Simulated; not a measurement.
# Fe2Cr4S8, r2SCAN: a self-consistent calculation at fixed positions

Program: an electronic-structure code (development build), plane waves with its own PAW datasets. The cell is strained, with displaced atoms. It was generated, and needn't be a real material.

## Input

Lengths are in Å, energies in eV and positions fractional. Keys for the starting density, mixing and convergence are left out.

```yaml
crystal:
  lattice:
    - [0.007696, 4.99058, 4.990644]
    - [5.02197, -0.003199, 5.001539]
    - [5.02401, 5.003515, -0.005239]
  atoms:
    - { symbol: Fe, position: [0.003358, 0.972138, 0.021582] }
    - { symbol: Fe, position: [0.246624, 0.231881, 0.239139] }
    - { symbol: Cr, position: [0.613608, 0.609756, 0.668557] }
    - { symbol: Cr, position: [0.136279, 0.640309, 0.59559] }
    - { symbol: Cr, position: [0.60286, 0.663291, 0.13613] }
    - { symbol: Cr, position: [0.63665, 0.095539, 0.640528] }
    - { symbol: S, position: [0.384854, 0.373437, 0.394692] }
    - { symbol: S, position: [0.440581, 0.83742, 0.844607] }
    - { symbol: S, position: [0.380166, 0.396173, 0.822041] }
    - { symbol: S, position: [0.898908, 0.471304, 0.804899] }
    - { symbol: S, position: [0.82848, 0.380735, 0.389681] }
    - { symbol: S, position: [0.854628, 0.835582, 0.91032] }
    - { symbol: S, position: [0.371223, 0.850837, 0.385822] }
    - { symbol: S, position: [0.831425, 0.861083, 0.414759] }
kpoints:
  mp_grid: { grid: [3, 3, 3], shift: [0.5, 0.0, 0.0] }
magnetization:
  spin_polarized: false
scf:
  occupations: { method: fermi_dirac }
  lower_state_search: "off"
hamiltonian:
  pseudopotentials: { kind: paw }
  xc: r2scan
basis:
  ecutwfc: 500
```

## Result

- Free energy: -29748.1486 eV per cell, -2124.8678 eV per atom (its zero depends on the PAW datasets)
- Energy extrapolated to zero smearing: -29747.7679 eV per cell
- Valence electrons: 136
- k-points at the start of the run: 14
- Spin: not polarised

Electrons near each atom are the smooth valence density's integral over a sphere (radii in Å: Fe 1.40, Cr 1.40, S 1.32). The spheres may overlap, only waves up to 11 Å⁻¹ are summed, and the values aren't ionic charges.

| Atom | Electrons |
|---|---|
| Fe 1 | 15.33 |
| Fe 2 | 15.45 |
| Cr 3 | 13.92 |
| Cr 4 | 13.92 |
| Cr 5 | 13.72 |
| Cr 6 | 13.49 |
| S 7 | 5.34 |
| S 8 | 5.71 |
| S 9 | 5.48 |
| S 10 | 5.61 |
| S 11 | 5.37 |
| S 12 | 5.53 |
| S 13 | 5.62 |
| S 14 | 5.50 |

Long-wave Fourier components of the smooth valence density, as its integral over the cell times exp(-iG·r), in electrons:

| h k l | d, Å | Re | Im |
|---|---|---|---|
| 0 0 1 | 5.788 | -5.50 | 5.33 |
| 0 1 0 | 5.785 | -2.33 | 14.4 |
| 1 1 1 | 5.779 | -9.42 | -5.80 |
| 1 0 0 | 5.768 | -7.85 | 4.19 |
| 0 1 1 | 5.019 | 0.68 | -2.55 |
| 1 1 0 | 4.999 | -2.82 | 1.14 |
| 1 0 1 | 4.999 | -5.18 | -3.00 |
| 1 1 2 | 3.545 | 25.5 | 11.0 |
| 1 2 1 | 3.544 | 24.7 | 2.57 |
| 0 1 -1 | 3.540 | 25.4 | 9.08 |
| 1 0 -1 | 3.540 | 25.2 | 5.08 |
| 1 -1 0 | 3.538 | 25.0 | 2.64 |
| 2 1 1 | 3.529 | 24.5 | 3.07 |
| 1 2 2 | 3.026 | 20.9 | -25.4 |

This state isn't known to be the ground state.
